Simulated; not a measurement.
# Cd3Nb, PBE +U: a self-consistent calculation at fixed positions

Program: an electronic-structure code (development build), plane waves with its own PAW datasets. The cell is a slab in vacuum. It was generated, and needn't be a real material.

## Input

Lengths are in Å, energies in eV and positions fractional. Keys for the starting density, mixing and convergence are left out.

```yaml
crystal:
  lattice:
    - [4.093211, 0.0, 0.0]
    - [0.070348, -4.238894, 0.0]
    - [0.0, 0.0, 15.933648]
  atoms:
    - { symbol: Cd, position: [0.494037, 0.981674, 0.059108] }
    - { symbol: Cd, position: [0.971817, 0.49891, 0.05739] }
    - { symbol: Cd, position: [0.457314, 0.511204, 0.17606] }
    - { symbol: Nb, position: [0.929926, 0.042726, 0.190557], spin: 1.0 }
kpoints:
  mp_grid: { grid: [5, 4, 1], shift: [0.0, 0.0, 0.0] }
magnetization:
  spin_polarized: true
  magnetic_field: 8.16
scf:
  occupations: { method: fermi_dirac }
hamiltonian:
  pseudopotentials: { kind: paw }
  xc: pbe
  hubbard:
    projectors: all-electron-ortho-atomic
    sites: [{ species: Nb, l: d, u: 1.88, j: 0.4 }]
basis:
  ecutwfc: 420
```

## Result

- Free energy: -29310.3508 eV per cell, -7327.5877 eV per atom (its zero depends on the PAW datasets)
- Energy extrapolated to zero smearing: -29310.3190 eV per cell
- Valence electrons: 73
- k-points at the start of the run: 11
- Spin: collinear
- Total spin moment of the cell: about 3.0 μB

Electrons near each atom are the smooth valence density's integral over a sphere (radii in Å: Cd 1.40, Nb 1.40). The spheres may overlap, only waves up to 11 Å⁻¹ are summed, and the values aren't ionic charges. The spin moments are the program's own, from other spheres that don't overlap.

| Atom | Electrons | Spin moment, μB |
|---|---|---|
| Cd 1 | 18.86 | 0.01 |
| Cd 2 | 18.85 | 0.01 |
| Cd 3 | 18.98 | 0.03 |
| Nb 4 | 11.19 | 1.89 |

Eigenvalues of the Hubbard occupation matrices (spin up; spin down):

- Nb 4 4d: 0.51 0.65 0.83 0.90 0.91; 0.10 0.12 0.19 0.24 0.25

Long-wave Fourier components of the smooth valence density, as the integral over the cell of the density times exp(-iG·r), in electrons:

| h k l | d, Å | Re | Im |
|---|---|---|---|
| 0 0 1 | 15.934 | 50.2 | -43.4 |
| 0 0 2 | 7.967 | 8.06 | -48.0 |
| 0 0 3 | 5.311 | -10.7 | -23.4 |
| 0 1 0 | 4.239 | -7.47 | 0.46 |
| 0 1 1 | 4.096 | -4.68 | 7.37 |
| 0 1 -1 | 4.096 | -3.50 | -4.89 |
| 1 0 0 | 4.093 | -7.58 | 1.78 |
| 0 0 4 | 3.983 | -0.59 | -7.39 |
| 1 0 1 | 3.964 | -3.51 | 8.05 |
| 1 0 -1 | 3.964 | -4.50 | -4.95 |
| 0 1 2 | 3.742 | 3.45 | 8.69 |
| 0 1 -2 | 3.742 | 2.57 | -4.27 |
| 1 0 2 | 3.640 | 4.02 | 8.37 |
| 1 0 -2 | 3.640 | 2.85 | -5.50 |

This state isn't known to be the ground state.
